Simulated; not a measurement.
# Li4Ge2Ca4, r2SCAN: a self-consistent calculation at fixed positions

Program: an electronic-structure code (development build), plane waves with its own PAW datasets. The cell is a known structure type with other elements put in, at an estimated volume. It was generated, and needn't be a real material.

## Input

Lengths are in Å, energies in eV and positions fractional. Keys for the starting density, mixing and convergence are left out.

```yaml
crystal:
  lattice:
    - [-4.955665, 0.0, 2.752582]
    - [0.0, 0.0, 5.505165]
    - [0.0, 7.582753, 2.752582]
  atoms:
    - { symbol: Li, position: [0.82116, 0.56043, 0.25272] }
    - { symbol: Li, position: [0.17884, 0.63431, 0.74728] }
    - { symbol: Li, position: [0.67884, 0.63159, 0.75272] }
    - { symbol: Li, position: [0.32116, 0.06315, 0.24728] }
    - { symbol: Ge, position: [0.0, 0.3574, 0.0] }
    - { symbol: Ge, position: [0.5, 0.6074, 0.5] }
    - { symbol: Ca, position: [0.83136, 0.97979, 0.40606] }
    - { symbol: Ca, position: [0.16864, 0.21721, 0.59394] }
    - { symbol: Ca, position: [0.66864, 0.06115, 0.90606] }
    - { symbol: Ca, position: [0.33136, 0.63585, 0.09394] }
kpoints:
  mp_grid: { grid: [4, 4, 3], shift: [0.5, 0.0, 0.0] }
magnetization:
  spin_polarized: false
scf:
  occupations: { method: fermi_dirac, width: 0.0888 }
  lower_state_search: "off"
hamiltonian:
  pseudopotentials: { kind: paw }
  xc: r2scan
basis:
  ecutwfc: 500
```

## Result

- Free energy: -16714.8938 eV per cell, -1671.4894 eV per atom (its zero depends on the PAW datasets)
- Energy extrapolated to zero smearing: -16714.8116 eV per cell
- Valence electrons: 80
- k-points at the start of the run: 16
- Spin: not polarised

Electrons near each atom are the smooth valence density's integral over a sphere (radii in Å: Li 1.40, Ge 1.40, Ca 1.40). The spheres may overlap, only waves up to 11 Å⁻¹ are summed, and the values aren't ionic charges.

| Atom | Electrons |
|---|---|
| Li 1 | 3.01 |
| Li 2 | 3.01 |
| Li 3 | 3.01 |
| Li 4 | 3.01 |
| Ge 5 | 12.98 |
| Ge 6 | 12.98 |
| Ca 7 | 8.44 |
| Ca 8 | 8.44 |
| Ca 9 | 8.44 |
| Ca 10 | 8.44 |

Long-wave Fourier components of the smooth valence density, as its integral over the cell times exp(-iG·r), in electrons:

| h k l | d, Å | Re | Im |
|---|---|---|---|
| 0 1 0 | 4.587 | -8.95 | -1.87 |
| 0 1 1 | 4.587 | 1.87 | -8.95 |
| 1 1 0 | 4.587 | 1.87 | -8.95 |
| 1 1 1 | 4.587 | -8.95 | -1.87 |
| 1 0 1 | 4.148 | 11.5 | 0.00 |
| 1 0 -1 | 4.148 | 11.5 | 0.00 |
| 0 0 2 | 3.791 | 23.5 | 0.00 |
| 1 1 -1 | 3.486 | -8.57 | 7.73 |
| 0 1 2 | 3.486 | -8.57 | 7.72 |
| 0 1 -1 | 3.486 | -7.73 | -8.57 |
| 1 1 2 | 3.486 | -7.72 | -8.57 |
| 1 0 2 | 3.011 | -18.2 | 0.00 |
| 1 0 -2 | 3.011 | 18.2 | 0.00 |
| 1 -1 0 | 2.785 | 3.50 | 23.5 |

This state isn't known to be the ground state.
